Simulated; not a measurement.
# Ho2C4, PBE: a self-consistent calculation at fixed positions

Program: an electronic-structure code (development build), plane waves with its own PAW datasets. The cell is strained, with displaced atoms. It was generated, and needn't be a real material.

## Input

Lengths are in Å, energies in eV and positions fractional. Keys for the starting density, mixing and convergence are left out.

```yaml
crystal:
  lattice:
    - [-1.789362, 5.483858, 3.079774]
    - [3.670946, 0.017141, 0.024172]
    - [1.823644, 1.829282, -3.061826]
  atoms:
    - { symbol: Ho, position: [0.004876, 0.976637, 0.023591] }
    - { symbol: Ho, position: [0.503176, 0.002947, 0.485453] }
    - { symbol: C, position: [0.209761, 0.427005, 0.397319] }
    - { symbol: C, position: [0.721314, 0.423832, 0.890236] }
    - { symbol: C, position: [0.314118, 0.589874, 0.073651] }
    - { symbol: C, position: [0.790717, 0.599852, 0.565016] }
kpoints:
  mp_grid: { grid: [3, 6, 5], shift: [0.5, 0.5, 0.0] }
magnetization:
  spin_polarized: true
scf:
  occupations: { method: fermi_dirac, width: 0.0197 }
hamiltonian:
  pseudopotentials: { kind: paw }
  xc: pbe
basis:
  ecutwfc: 420
```

## Result

- Free energy: -23642.9121 eV per cell, -3940.4853 eV per atom (its zero depends on the PAW datasets)
- Energy extrapolated to zero smearing: -23642.9093 eV per cell
- Valence electrons: 58
- k-points at the start of the run: 45
- Spin: collinear
- Total spin moment of the cell: about 7.1 μB

Electrons near each atom are the smooth valence density's integral over a sphere (radii in Å: Ho 1.40, C 1.06). The spheres may overlap, only waves up to 11 Å⁻¹ are summed, and the values aren't ionic charges. The spin moments are the program's own, from other spheres that don't overlap.

| Atom | Electrons | Spin moment, μB |
|---|---|---|
| Ho 1 | 18.94 | 3.58 |
| Ho 2 | 18.94 | 3.59 |
| C 3 | 4.16 | -0.01 |
| C 4 | 4.38 | 0.00 |
| C 5 | 4.17 | -0.01 |
| C 6 | 4.41 | 0.00 |

Long-wave Fourier components of the smooth valence density, as the integral over the cell of the density times exp(-iG·r), in electrons:

| h k l | d, Å | Re | Im |
|---|---|---|---|
| 1 0 0 | 6.301 | -0.26 | 0.03 |
| 0 0 1 | 3.572 | -0.24 | -3.64 |
| 0 1 0 | 3.171 | 19.2 | 2.36 |
| 0 1 1 | 3.170 | 0.18 | -1.15 |
| 1 -1 0 | 3.167 | 0.07 | -2.29 |
| 2 0 0 | 3.150 | 19.4 | -0.47 |
| 1 0 1 | 3.137 | 20.4 | -1.90 |
| 1 -1 -1 | 3.135 | 20.7 | -0.93 |
| 1 0 -1 | 3.078 | 29.5 | -0.31 |
| 1 1 1 | 2.603 | 32.3 | 0.22 |
| 1 1 0 | 2.586 | -0.06 | 1.61 |
| 2 -1 0 | 2.579 | 31.9 | -3.14 |
| 2 -1 -1 | 2.545 | -0.02 | -0.30 |
| 2 0 1 | 2.389 | 0.15 | -2.60 |

This state isn't known to be the ground state. An open f shell has many self-consistent states, and a run often ends in a higher one.
